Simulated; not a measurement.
# Mo3Sn3, RPBE: a self-consistent calculation at fixed positions

Program: an electronic-structure code (development build), plane waves with its own PAW datasets. The cell is a known structure type with other elements put in, then strained and with its atoms displaced. It was generated, and needn't be a real material.

## Input

Lengths are in Å, energies in eV and positions fractional. Keys for the starting density, mixing and convergence are left out.

```yaml
crystal:
  lattice:
    - [5.228936, -0.00908, -0.020888]
    - [-0.00908, 5.19976, -0.023624]
    - [-0.020888, -0.023624, 5.203478]
  atoms:
    - { symbol: Mo, position: [0.964688, 0.498394, 0.489527] }
    - { symbol: Mo, position: [0.48592, 0.026548, 0.495949] }
    - { symbol: Mo, position: [0.534328, 0.454567, 0.006609] }
    - { symbol: Sn, position: [0.497555, 0.986654, 0.010073] }
    - { symbol: Sn, position: [0.016117, 0.492081, 0.96948] }
    - { symbol: Sn, position: [0.016736, 0.970942, 0.491703] }
kpoints:
  mp_grid: { grid: [4, 4, 4], shift: [0.0, 0.5, 0.5] }
magnetization:
  spin_polarized: false
scf:
  occupations: { method: fermi_dirac }
  lower_state_search: "off"
hamiltonian:
  pseudopotentials: { kind: paw }
  xc: rpbe
basis:
  ecutwfc: 420
```

## Result

- Free energy: -32979.3772 eV per cell, -5496.5629 eV per atom (its zero depends on the PAW datasets)
- Energy extrapolated to zero smearing: -32979.2417 eV per cell
- Valence electrons: 84
- k-points at the start of the run: 32
- Spin: not polarised

Electrons near each atom are the smooth valence density's integral over a sphere (radii in Å: Mo 1.40, Sn 1.40). The spheres may overlap, only waves up to 11 Å⁻¹ are summed, and the values aren't ionic charges.

| Atom | Electrons |
|---|---|
| Mo 1 | 12.61 |
| Mo 2 | 12.60 |
| Mo 3 | 12.62 |
| Sn 4 | 12.59 |
| Sn 5 | 12.55 |
| Sn 6 | 12.59 |

Long-wave Fourier components of the smooth valence density, as its integral over the cell times exp(-iG·r), in electrons:

| h k l | d, Å | Re | Im |
|---|---|---|---|
| 1 0 0 | 5.229 | -0.14 | 1.41 |
| 0 0 1 | 5.203 | -0.26 | -0.65 |
| 0 1 0 | 5.200 | 0.04 | -2.76 |
| 1 0 -1 | 3.703 | -18.9 | -1.24 |
| 0 1 -1 | 3.695 | -18.1 | -0.25 |
| 1 -1 0 | 3.693 | -19.8 | -9.46 |
| 1 1 0 | 3.680 | -18.6 | -0.47 |
| 1 0 1 | 3.674 | -18.2 | 2.67 |
| 0 1 1 | 3.661 | -17.9 | -4.60 |
| 1 1 -1 | 3.022 | -1.26 | 1.79 |
| 1 -1 1 | 3.013 | -2.86 | 2.93 |
| 1 -1 -1 | 3.011 | -1.58 | 4.98 |
| 1 1 1 | 2.988 | -1.67 | -0.41 |
| 2 0 0 | 2.614 | 39.3 | -1.39 |

This state isn't known to be the ground state.
